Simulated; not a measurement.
# K4H4O4, PBEsol: a self-consistent calculation at fixed positions

Program: an electronic-structure code (development build), plane waves with its own PAW datasets. The cell is a slab in vacuum. It was generated, and needn't be a real material.

## Input

Lengths are in Å, energies in eV and positions fractional. Keys for the starting density, mixing and convergence are left out.

```yaml
crystal:
  lattice:
    - [5.950488, 0.0, 0.0]
    - [2.448988, 7.49115, 0.0]
    - [0.0, 0.0, 19.24488913]
  atoms:
    - { symbol: K, position: [0.248596, 0.047899, 0.44635427] }
    - { symbol: K, position: [0.268087, 0.434443, 0.55270127] }
    - { symbol: K, position: [0.780759, 0.926303, 0.54997673] }
    - { symbol: K, position: [0.745569, 0.553741, 0.44458729] }
    - { symbol: H, position: [0.692949, 0.235151, 0.42414057] }
    - { symbol: H, position: [0.820638, 0.256948, 0.52981073] }
    - { symbol: H, position: [0.32086, 0.754123, 0.57585943] }
    - { symbol: H, position: [0.209344, 0.727913, 0.47211339] }
    - { symbol: O, position: [0.555702, 0.207473, 0.44972373] }
    - { symbol: O, position: [0.957032, 0.281864, 0.55335601] }
    - { symbol: O, position: [0.457752, 0.775726, 0.54985806] }
    - { symbol: O, position: [0.058175, 0.709351, 0.44535907] }
kpoints:
  mp_grid: { grid: [3, 3, 1], shift: [0.5, 0.0, 0.0] }
magnetization:
  spin_polarized: false
scf:
  occupations: { method: fermi_dirac }
hamiltonian:
  pseudopotentials: { kind: paw }
  xc: pbesol
basis:
  ecutwfc: 420
```

## Result

- Free energy: -8373.2663 eV per cell, -697.7722 eV per atom (its zero depends on the PAW datasets)
- Energy extrapolated to zero smearing: -8373.2663 eV per cell
- Valence electrons: 64
- k-points at the start of the run: 5
- Spin: not polarised

Electrons near each atom are the smooth valence density's integral over a sphere (radii in Å: K 1.40, H 0.66, O 0.95). The spheres may overlap, only waves up to 11 Å⁻¹ are summed, and the values aren't ionic charges.

| Atom | Electrons |
|---|---|
| K 1 | 7.84 |
| K 2 | 7.84 |
| K 3 | 7.84 |
| K 4 | 7.84 |
| H 5 | 0.92 |
| H 6 | 0.99 |
| H 7 | 0.96 |
| H 8 | 0.82 |
| O 9 | 5.68 |
| O 10 | 5.71 |
| O 11 | 5.69 |
| O 12 | 5.63 |

Long-wave Fourier components of the smooth valence density, as its integral over the cell times exp(-iG·r), in electrons:

| h k l | d, Å | Re | Im |
|---|---|---|---|
| 0 0 1 | 19.245 | -59.8 | -0.38 |
| 0 0 2 | 9.622 | 48.1 | 0.60 |
| 0 1 0 | 7.491 | -0.32 | 0.67 |
| 0 1 1 | 6.981 | 0.18 | -0.84 |
| 0 1 -1 | 6.981 | 0.27 | -0.42 |
| 0 0 3 | 6.415 | -31.4 | -0.57 |
| 0 1 2 | 5.911 | 0.10 | 0.89 |
| 0 1 -2 | 5.911 | -0.06 | 0.13 |
| 1 0 0 | 5.656 | 0.39 | -0.19 |
| 1 0 1 | 5.426 | 0.02 | 0.36 |
| 1 0 -1 | 5.426 | -0.69 | -0.03 |
| 1 1 0 | 5.391 | -3.36 | -0.02 |
| 1 1 1 | 5.191 | 2.56 | 0.04 |
| 1 1 -1 | 5.191 | 3.74 | -0.14 |

This state isn't known to be the ground state.
